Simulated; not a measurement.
# Pr2Pd2K2O6, LDA: a self-consistent calculation at fixed positions

Program: an electronic-structure code (development build), plane waves with its own PAW datasets. The cell is a slab in vacuum. It was generated, and needn't be a real material.

## Input

Lengths are in Å, energies in eV and positions fractional. Keys for the starting density, mixing and convergence are left out.

```yaml
crystal:
  lattice:
    - [7.089592, 0.0, 0.0]
    - [-1.101648, -3.923551, 0.0]
    - [0.0, 0.0, 23.33224676]
  atoms:
    - { symbol: Pr, position: [0.383298, 0.699704, 0.42894789] }
    - { symbol: Pr, position: [0.800849, 0.424051, 0.49439619] }
    - { symbol: Pd, position: [0.146116, 0.132782, 0.53888804] }
    - { symbol: Pd, position: [0.03982, 0.01327, 0.40275154] }
    - { symbol: K, position: [0.003154, 0.512007, 0.63569732] }
    - { symbol: K, position: [0.488676, 0.758946, 0.59481079] }
    - { symbol: O, position: [0.713341, 0.849278, 0.4182991] }
    - { symbol: O, position: [0.465557, 0.243012, 0.50084813] }
    - { symbol: O, position: [0.021893, 0.495041, 0.40239563] }
    - { symbol: O, position: [0.17125, 0.547747, 0.51264666] }
    - { symbol: O, position: [0.344676, 0.254839, 0.36430268] }
    - { symbol: O, position: [0.861092, 0.897369, 0.5557889] }
kpoints:
  mp_grid: { grid: [3, 5, 1], shift: [0.0, 0.0, 0.0] }
magnetization:
  spin_polarized: false
scf:
  occupations: { method: fermi_dirac }
  lower_state_search: "off"
hamiltonian:
  pseudopotentials: { kind: paw }
  xc: lda
efield:
  axis: 3
  dipole_correction: true
basis:
  ecutwfc: 420
```

## Result

- Free energy: -33518.2947 eV per cell, -2793.1912 eV per atom (its zero depends on the PAW datasets)
- Energy extrapolated to zero smearing: -33517.8832 eV per cell
- Valence electrons: 116
- k-points at the start of the run: 8
- Spin: not polarised

Electrons near each atom are the smooth valence density's integral over a sphere (radii in Å: Pr 1.40, Pd 1.40, K 1.40, O 0.95). The spheres may overlap, only waves up to 11 Å⁻¹ are summed, and the values aren't ionic charges.

| Atom | Electrons |
|---|---|
| Pr 1 | 10.35 |
| Pr 2 | 10.36 |
| Pd 3 | 17.75 |
| Pd 4 | 17.22 |
| K 5 | 7.85 |
| K 6 | 7.85 |
| O 7 | 5.48 |
| O 8 | 5.52 |
| O 9 | 5.54 |
| O 10 | 5.69 |
| O 11 | 5.40 |
| O 12 | 5.57 |

Long-wave Fourier components of the smooth valence density, as its integral over the cell times exp(-iG·r), in electrons:

| h k l | d, Å | Re | Im |
|---|---|---|---|
| 0 0 1 | 23.332 | -101 | -8.68 |
| 0 0 2 | 11.666 | 63.5 | 13.9 |
| 0 0 3 | 7.777 | -21.5 | -12.6 |
| 1 0 0 | 6.826 | 23.1 | -16.6 |
| 1 0 1 | 6.551 | -23.1 | 13.1 |
| 1 0 -1 | 6.551 | -15.6 | 14.4 |
| 1 0 2 | 5.891 | 14.3 | -4.85 |
| 1 0 -2 | 5.891 | 5.85 | -9.04 |
| 0 0 4 | 5.833 | -8.32 | 4.37 |
| 1 0 3 | 5.130 | -0.43 | -3.11 |
| 1 0 -3 | 5.130 | 0.35 | 3.31 |
| 0 0 5 | 4.666 | 18.8 | 8.33 |
| 1 0 4 | 4.434 | -12.3 | 4.58 |
| 1 0 -4 | 4.434 | -0.47 | 2.15 |

This state isn't known to be the ground state.
